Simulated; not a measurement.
# S4Mg4, r2SCAN: a self-consistent calculation at fixed positions

Program: an electronic-structure code (development build), plane waves with its own PAW datasets. The cell is a crystal's, with a point defect. It was generated, and needn't be a real material.

## Input

Lengths are in Å, energies in eV and positions fractional. Keys for the starting density, mixing and convergence are left out.

```yaml
crystal:
  lattice:
    - [-2.577404, 0.003287, 2.596921]
    - [2.55493, -5.139502, 2.567873]
    - [2.52899, 5.120135, 2.55508]
  atoms:
    - { symbol: S, position: [0.008498, 0.248144, 0.764715] }
    - { symbol: S, position: [0.99593, 0.728298, 0.250172] }
    - { symbol: S, position: [0.487208, 0.247798, 0.250834] }
    - { symbol: Mg, position: [0.454705, 0.760913, 0.763245] }
    - { symbol: Mg, position: [0.9656, 0.996519, 0.031383] }
    - { symbol: Mg, position: [0.979956, 0.506591, 0.506105] }
    - { symbol: S, position: [0.527693, 0.968257, 0.476672] }
    - { symbol: Mg, position: [0.475499, 0.519746, 0.02268] }
kpoints:
  mp_grid: { grid: [5, 3, 3], shift: [0.0, 0.5, 0.5] }
magnetization:
  spin_polarized: false
scf:
  occupations: { method: fermi_dirac }
  lower_state_search: "off"
hamiltonian:
  pseudopotentials: { kind: paw }
  xc: r2scan
basis:
  ecutwfc: 500
```

## Result

- Free energy: -11330.2646 eV per cell, -1416.2831 eV per atom (its zero depends on the PAW datasets)
- Energy extrapolated to zero smearing: -11330.2079 eV per cell
- Valence electrons: 64
- k-points at the start of the run: 23
- Spin: not polarised

Electrons near each atom are the smooth valence density's integral over a sphere (radii in Å: S 1.32, Mg 1.40). The spheres may overlap, only waves up to 11 Å⁻¹ are summed, and the values aren't ionic charges.

| Atom | Electrons |
|---|---|
| S 1 | 5.29 |
| S 2 | 5.51 |
| S 3 | 5.49 |
| Mg 4 | 9.24 |
| Mg 5 | 9.14 |
| Mg 6 | 9.07 |
| S 7 | 5.20 |
| Mg 8 | 9.23 |

Long-wave Fourier components of the smooth valence density, as its integral over the cell times exp(-iG·r), in electrons:

| h k l | d, Å | Re | Im |
|---|---|---|---|
| 0 1 0 | 5.918 | -4.00 | 6.46 |
| 0 0 1 | 5.888 | 5.02 | 0.65 |
| 0 1 -1 | 5.130 | 7.90 | 0.55 |
| 1 0 0 | 3.659 | 0.28 | -0.51 |
| 0 1 1 | 3.609 | 0.14 | 0.28 |
| 1 1 0 | 3.119 | 4.94 | -2.91 |
| 1 0 1 | 3.118 | -2.70 | -4.79 |
| 1 -1 0 | 3.105 | 1.90 | 7.03 |
| 1 0 -1 | 3.098 | -7.02 | 2.54 |
| 0 2 -1 | 3.097 | 5.21 | 5.08 |
| 0 1 -2 | 3.084 | -4.47 | -3.07 |
| 1 -1 1 | 2.981 | 8.96 | -0.12 |
| 1 1 -1 | 2.976 | 8.40 | 1.95 |
| 0 2 0 | 2.959 | 8.27 | -0.84 |

This state isn't known to be the ground state.
